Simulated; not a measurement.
# Yb2Lu4, PBE: a self-consistent calculation at fixed positions

Program: an electronic-structure code (development build), plane waves with its own PAW datasets. The cell is a known structure type with other elements put in, at an estimated volume. It was generated, and needn't be a real material.

## Input

Lengths are in Å, energies in eV and positions fractional. Keys for the starting density, mixing and convergence are left out.

```yaml
crystal:
  lattice:
    - [0.0, 4.08378989, 4.08378989]
    - [4.08378989, 0.0, 4.08378989]
    - [4.08378989, 4.08378989, 0.0]
  atoms:
    - { symbol: Yb, position: [0.0, 0.0, 0.0] }
    - { symbol: Yb, position: [0.25, 0.25, 0.25] }
    - { symbol: Lu, position: [0.625, 0.625, 0.625] }
    - { symbol: Lu, position: [0.125, 0.625, 0.625] }
    - { symbol: Lu, position: [0.625, 0.625, 0.125] }
    - { symbol: Lu, position: [0.625, 0.125, 0.625] }
kpoints:
  mp_grid: { grid: [4, 4, 4], shift: [0.0, 0.0, 0.0] }
magnetization:
  spin_polarized: true
scf:
  occupations: { method: methfessel_paxton, width: 0.2478 }
hamiltonian:
  pseudopotentials: { kind: paw }
  xc: pbe
basis:
  ecutwfc: 420
```

## Result

- Free energy: -86515.3120 eV per cell, -14419.2187 eV per atom (its zero depends on the PAW datasets)
- Energy extrapolated to zero smearing: -86515.3761 eV per cell
- Valence electrons: 148
- k-points at the start of the run: 8
- Spin: collinear, with every site's spin moment under 0.01 μB

Electrons near each atom are the smooth valence density's integral over a sphere (radii in Å: Yb 1.40, Lu 1.40). The spheres may overlap, only waves up to 11 Å⁻¹ are summed, and the values aren't ionic charges.

| Atom | Electrons |
|---|---|
| Yb 1 | 22.16 |
| Yb 2 | 22.16 |
| Lu 3 | 23.36 |
| Lu 4 | 23.36 |
| Lu 5 | 23.36 |
| Lu 6 | 23.36 |

Long-wave Fourier components of the smooth valence density, as its integral over the cell times exp(-iG·r), in electrons:

| h k l | d, Å | Re | Im |
|---|---|---|---|
| 0 0 1 | 4.716 | -9.67 | 9.67 |
| 0 1 0 | 4.716 | -9.67 | 9.67 |
| 1 0 0 | 4.716 | -9.67 | 9.67 |
| 1 1 1 | 4.716 | -9.67 | -9.67 |
| 0 1 -1 | 2.888 | 32.2 | 0.00 |
| 1 0 -1 | 2.888 | 32.2 | 0.00 |
| 1 1 2 | 2.888 | 32.2 | 0.00 |
| 1 2 1 | 2.888 | 32.2 | 0.00 |
| 1 -1 0 | 2.888 | 32.2 | 0.00 |
| 2 1 1 | 2.888 | 32.2 | 0.00 |
| 0 1 2 | 2.463 | 35.6 | 35.6 |
| 0 2 1 | 2.463 | 35.6 | 35.6 |
| 1 0 2 | 2.463 | 35.6 | 35.6 |
| 1 1 -1 | 2.463 | 35.6 | -35.6 |

This state isn't known to be the ground state.
